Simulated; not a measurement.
# Br2F8Cs2, r2SCAN: a self-consistent calculation at fixed positions

Program: an electronic-structure code (development build), plane waves with its own PAW datasets. The cell is a known structure type with other elements put in, at an estimated volume. It was generated, and needn't be a real material.

## Input

Lengths are in Å, energies in eV and positions fractional. Keys for the starting density, mixing and convergence are left out.

```yaml
crystal:
  lattice:
    - [0.0, 6.354339, 0.0]
    - [6.354339, 0.0, 0.0]
    - [3.177169, 3.177169, -5.74752]
  atoms:
    - { symbol: Br, position: [0.5, 0.0, 0.0] }
    - { symbol: Br, position: [0.0, 0.5, 0.0] }
    - { symbol: F, position: [0.7652, 0.2652, 0.7676] }
    - { symbol: F, position: [0.2652, 0.4672, 0.7676] }
    - { symbol: F, position: [0.4672, 0.9672, 0.7676] }
    - { symbol: F, position: [0.9672, 0.7652, 0.7676] }
    - { symbol: F, position: [0.7348, 0.5328, 0.2324] }
    - { symbol: F, position: [0.2348, 0.7348, 0.2324] }
    - { symbol: F, position: [0.0328, 0.2348, 0.2324] }
    - { symbol: F, position: [0.5328, 0.0328, 0.2324] }
    - { symbol: Cs, position: [0.0, 0.0, 0.0] }
    - { symbol: Cs, position: [0.5, 0.5, 0.0] }
kpoints:
  mp_grid: { grid: [3, 3, 3], shift: [0.0, 0.0, 0.0] }
magnetization:
  spin_polarized: false
scf:
  occupations: { method: fermi_dirac }
  lower_state_search: "off"
hamiltonian:
  pseudopotentials: { kind: paw }
  xc: r2scan
basis:
  ecutwfc: 500
```

## Result

- Free energy: -23429.8655 eV per cell, -1952.4888 eV per atom (its zero depends on the PAW datasets)
- Energy extrapolated to zero smearing: -23429.8655 eV per cell
- Valence electrons: 88
- k-points at the start of the run: 6
- Spin: not polarised

Electrons near each atom are the smooth valence density's integral over a sphere (radii in Å: Br 1.40, F 0.96, Cs 1.40). The spheres may overlap, only waves up to 11 Å⁻¹ are summed, and the values aren't ionic charges.

| Atom | Electrons |
|---|---|
| Br 1 | 6.81 |
| Br 2 | 6.81 |
| F 3 | 6.71 |
| F 4 | 6.71 |
| F 5 | 6.71 |
| F 6 | 6.71 |
| F 7 | 6.71 |
| F 8 | 6.71 |
| F 9 | 6.71 |
| F 10 | 6.71 |
| Cs 11 | 6.82 |
| Cs 12 | 6.82 |

Long-wave Fourier components of the smooth valence density, as the integral over the cell of the density times exp(-iG·r), in electrons:

| h k l | d, Å | Re | Im |
|---|---|---|---|
| 0 0 1 | 5.747 | 28.9 | 0.00 |
| 1 1 1 | 4.493 | -15.7 | 0.00 |
| 1 -1 0 | 4.493 | -15.7 | 0.00 |
| 1 1 2 | 3.540 | -0.32 | 0.00 |
| 1 -1 1 | 3.540 | -0.32 | 0.00 |
| 1 -1 -1 | 3.540 | -0.32 | 0.00 |
| 1 1 0 | 3.540 | -0.32 | 0.00 |
| 0 2 1 | 3.177 | -1.10 | 0.00 |
| 2 0 1 | 3.177 | -1.10 | 0.00 |
| 0 0 2 | 2.874 | -31.0 | 0.00 |
| 0 2 0 | 2.781 | 7.94 | 0.00 |
| 0 2 2 | 2.781 | 7.94 | 0.00 |
| 2 0 0 | 2.781 | 7.94 | 0.00 |
| 2 0 2 | 2.781 | 7.94 | 0.00 |

This state isn't known to be the ground state.
